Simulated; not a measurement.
# K4HgPd2, a composed functional: a self-consistent calculation at fixed positions

Program: an electronic-structure code (development build), plane waves with its own PAW datasets. The cell is a known structure type with other elements put in, at an estimated volume. It was generated, and needn't be a real material.

## Input

Lengths are in Å, energies in eV and positions fractional. Keys for the starting density, mixing and convergence are left out.

```yaml
crystal:
  lattice:
    - [2.80061909, 4.85081507, 0.0]
    - [-2.80061909, 4.85081507, 0.0]
    - [0.0, -3.23387339, 8.88171117]
  atoms:
    - { symbol: K, position: [0.3891, 0.3891, 0.1673] }
    - { symbol: K, position: [0.6109, 0.6109, 0.8327] }
    - { symbol: Hg, position: [0.0, 0.0, 0.0] }
    - { symbol: Pd, position: [0.0883, 0.0883, 0.2649] }
    - { symbol: Pd, position: [0.9117, 0.9117, 0.7351] }
    - { symbol: K, position: [0.208, 0.208, 0.624] }
    - { symbol: K, position: [0.792, 0.792, 0.376] }
kpoints:
  mp_grid: { grid: [4, 4, 2], shift: [0.0, 0.0, 0.0] }
magnetization:
  spin_polarized: false
scf:
  occupations: { method: cold, width: 0.0215 }
  lower_state_search: "off"
hamiltonian:
  pseudopotentials: { kind: paw }
  xc:
    exchange: { pbe: { weight: 1.0, kappa: 1.126, mu: 0.2364 } }
    correlation: { pbe: { weight: 1.0, beta: 0.0771 } }
basis:
  ecutwfc: 420
```

## Result

- Free energy: -33990.3314 eV per cell, -4855.7616 eV per atom (its zero depends on the PAW datasets)
- Energy extrapolated to zero smearing: -33990.3310 eV per cell
- Valence electrons: 92
- k-points at the start of the run: 14
- Spin: not polarised

Electrons near each atom are the smooth valence density's integral over a sphere (radii in Å: K 1.40, Hg 1.40, Pd 1.40). The spheres may overlap, only waves up to 11 Å⁻¹ are summed, and the values aren't ionic charges.

| Atom | Electrons |
|---|---|
| K 1 | 7.85 |
| K 2 | 7.85 |
| Hg 3 | 18.90 |
| Pd 4 | 17.37 |
| Pd 5 | 17.37 |
| K 6 | 7.86 |
| K 7 | 7.86 |

Long-wave Fourier components of the smooth valence density, as its integral over the cell times exp(-iG·r), in electrons:

| h k l | d, Å | Re | Im |
|---|---|---|---|
| 0 0 1 | 8.882 | 12.1 | 0.00 |
| 0 1 0 | 4.772 | 35.3 | 0.00 |
| 1 0 0 | 4.772 | 35.3 | 0.00 |
| 1 1 -1 | 4.772 | 35.3 | 0.00 |
| 0 1 -1 | 4.558 | 20.3 | 0.00 |
| 1 0 -1 | 4.558 | 20.3 | 0.00 |
| 1 1 0 | 4.558 | 20.2 | 0.00 |
| 0 0 2 | 4.441 | -19.7 | 0.00 |
| 0 1 1 | 3.921 | -7.29 | 0.00 |
| 1 0 1 | 3.921 | -7.29 | 0.00 |
| 1 1 -2 | 3.921 | -7.29 | 0.00 |
| 0 1 -2 | 3.587 | 11.6 | 0.00 |
| 1 0 -2 | 3.587 | 11.6 | 0.00 |
| 1 1 1 | 3.587 | 11.6 | 0.00 |

This state isn't known to be the ground state.
